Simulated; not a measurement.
# Ni2LiSn, PBE with spin-orbit coupling: a self-consistent calculation at fixed positions

Program: an electronic-structure code (development build), plane waves with its own PAW datasets. The cell is a known structure type with other elements put in, at an estimated volume, with no exact symmetry. It was generated, and needn't be a real material.

## Input

Lengths are in Å, energies in eV and positions fractional. Keys for the starting density, mixing and convergence are left out.

```yaml
crystal:
  lattice:
    - [-0.013964, 2.956643, 2.91485]
    - [2.972343, -0.016592, 2.917478]
    - [2.939584, 2.926512, 0.016167]
  atoms:
    - { symbol: Ni, position: [0.223911, 0.209886, 0.307604], spin: 1.41, spin_axis: [-0.24239, -0.01881, -0.97] }
    - { symbol: Ni, position: [0.677727, 0.730091, 0.782829], spin: 1.41, spin_axis: [-0.46587, -0.87474, 0.13337] }
    - { symbol: Li, position: [0.585005, 0.553354, 0.468612] }
    - { symbol: Sn, position: [0.026142, 0.965581, 0.038694] }
kpoints:
  mp_grid: { grid: [5, 5, 5], shift: [0.5, 0.5, 0.5] }
magnetization:
  noncollinear: true
  spin_orbit: true
scf:
  occupations: { method: fermi_dirac }
hamiltonian:
  pseudopotentials: { kind: paw_fr }
  xc: pbe
basis:
  ecutwfc: 420
```

## Result

The moments were held by a constraint that the input above leaves out: spin_locking {"lock_directions": true}.

- Free energy: -17910.6867 eV per cell, -4477.6717 eV per atom (its zero depends on the PAW datasets)
- Energy extrapolated to zero smearing: -17910.6503 eV per cell
- Valence electrons: 53
- k-points at the start of the run: 125
- Spin: spinor wavefunctions, with every site's spin moment under 0.01 μB

Electrons near each atom are the smooth valence density's integral over a sphere (radii in Å: Ni 1.38, Li 1.40, Sn 1.40). The spheres may overlap, only waves up to 11 Å⁻¹ are summed, and the values aren't ionic charges.

| Atom | Electrons |
|---|---|
| Ni 1 | 17.83 |
| Ni 2 | 17.93 |
| Li 3 | 3.75 |
| Sn 4 | 12.78 |

Long-wave Fourier components of the smooth valence density, as its integral over the cell times exp(-iG·r), in electrons:

| h k l | d, Å | Re | Im |
|---|---|---|---|
| 0 1 0 | 3.414 | 8.71 | 2.98 |
| 1 0 0 | 3.410 | 3.15 | -1.70 |
| 1 1 1 | 3.390 | 11.7 | 0.56 |
| 0 0 1 | 3.365 | 4.53 | -1.92 |
| 0 1 1 | 2.963 | -17.1 | 2.11 |
| 1 0 1 | 2.950 | -17.2 | -4.53 |
| 1 1 0 | 2.908 | -14.4 | -13.9 |
| 1 -1 0 | 2.107 | 27.9 | 0.22 |
| 1 2 1 | 2.082 | 26.1 | 7.32 |
| 2 1 1 | 2.076 | 23.5 | 7.01 |
| 1 1 2 | 2.074 | 27.2 | -4.46 |
| 1 0 -1 | 2.069 | 24.3 | 11.4 |
| 0 1 -1 | 2.066 | 25.1 | 11.3 |
| 0 2 1 | 1.793 | 2.19 | 1.37 |
